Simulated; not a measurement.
# PrGe3Ga2, a composed functional: a self-consistent calculation at fixed positions

Program: an electronic-structure code (development build), plane waves with its own PAW datasets. The cell is a known structure type with other elements put in, then strained and with its atoms displaced. It was generated, and needn't be a real material.

## Input

Lengths are in Å, energies in eV and positions fractional. Keys for the starting density, mixing and convergence are left out.

```yaml
crystal:
  lattice:
    - [2.95776, 5.191979, 0.011339]
    - [-3.035205, 5.236692, -0.031304]
    - [0.024243, -0.006553, 3.541261]
  atoms:
    - { symbol: Pr, position: [0.035074, 0.984848, 0.009579] }
    - { symbol: Ge, position: [0.503134, 0.484726, 0.492097] }
    - { symbol: Ge, position: [0.499725, 0.029838, 0.502282] }
    - { symbol: Ge, position: [0.039867, 0.495999, 0.528239] }
    - { symbol: Ga, position: [0.315723, 0.348938, 0.955501] }
    - { symbol: Ga, position: [0.729015, 0.673455, 0.998987] }
kpoints:
  mp_grid: { grid: [4, 4, 5], shift: [0.5, 0.0, 0.0] }
magnetization:
  spin_polarized: false
scf:
  occupations: { method: cold, width: 0.0238 }
  lower_state_search: standard
hamiltonian:
  pseudopotentials: { kind: paw }
  xc: { exchange: r2scan, correlation: pbesol }
basis:
  ecutwfc: 500
```

## Result

- Free energy: -27470.5178 eV per cell, -4578.4196 eV per atom (its zero depends on the PAW datasets)
- Energy extrapolated to zero smearing: -27470.5176 eV per cell
- Valence electrons: 81
- k-points at the start of the run: 40
- Spin: not polarised

Electrons near each atom are the smooth valence density's integral over a sphere (radii in Å: Pr 1.40, Ge 1.40, Ga 1.40). The spheres may overlap, only waves up to 11 Å⁻¹ are summed, and the values aren't ionic charges.

| Atom | Electrons |
|---|---|
| Pr 1 | 10.39 |
| Ge 2 | 13.08 |
| Ge 3 | 13.21 |
| Ge 4 | 13.61 |
| Ga 5 | 12.93 |
| Ga 6 | 12.33 |

Long-wave Fourier components of the smooth valence density, as its integral over the cell times exp(-iG·r), in electrons:

| h k l | d, Å | Re | Im |
|---|---|---|---|
| 0 1 0 | 5.229 | -14.7 | -1.96 |
| 1 1 0 | 5.214 | -17.3 | 7.91 |
| 1 0 0 | 5.162 | -9.34 | -4.00 |
| 0 0 1 | 3.541 | -5.40 | 3.89 |
| 1 2 0 | 3.026 | 13.7 | -5.17 |
| 1 -1 0 | 2.996 | 13.4 | -3.30 |
| 2 1 0 | 2.987 | 11.5 | -5.30 |
| 0 1 -1 | 2.951 | 3.65 | 7.32 |
| 1 1 -1 | 2.934 | 5.11 | 0.96 |
| 1 0 1 | 2.934 | 13.1 | 2.64 |
| 1 1 1 | 2.924 | 0.02 | -6.87 |
| 0 1 1 | 2.913 | 7.60 | 1.47 |
| 1 0 -1 | 2.906 | 7.84 | 1.32 |
| 0 2 0 | 2.615 | 22.9 | 0.85 |

This state isn't known to be the ground state.
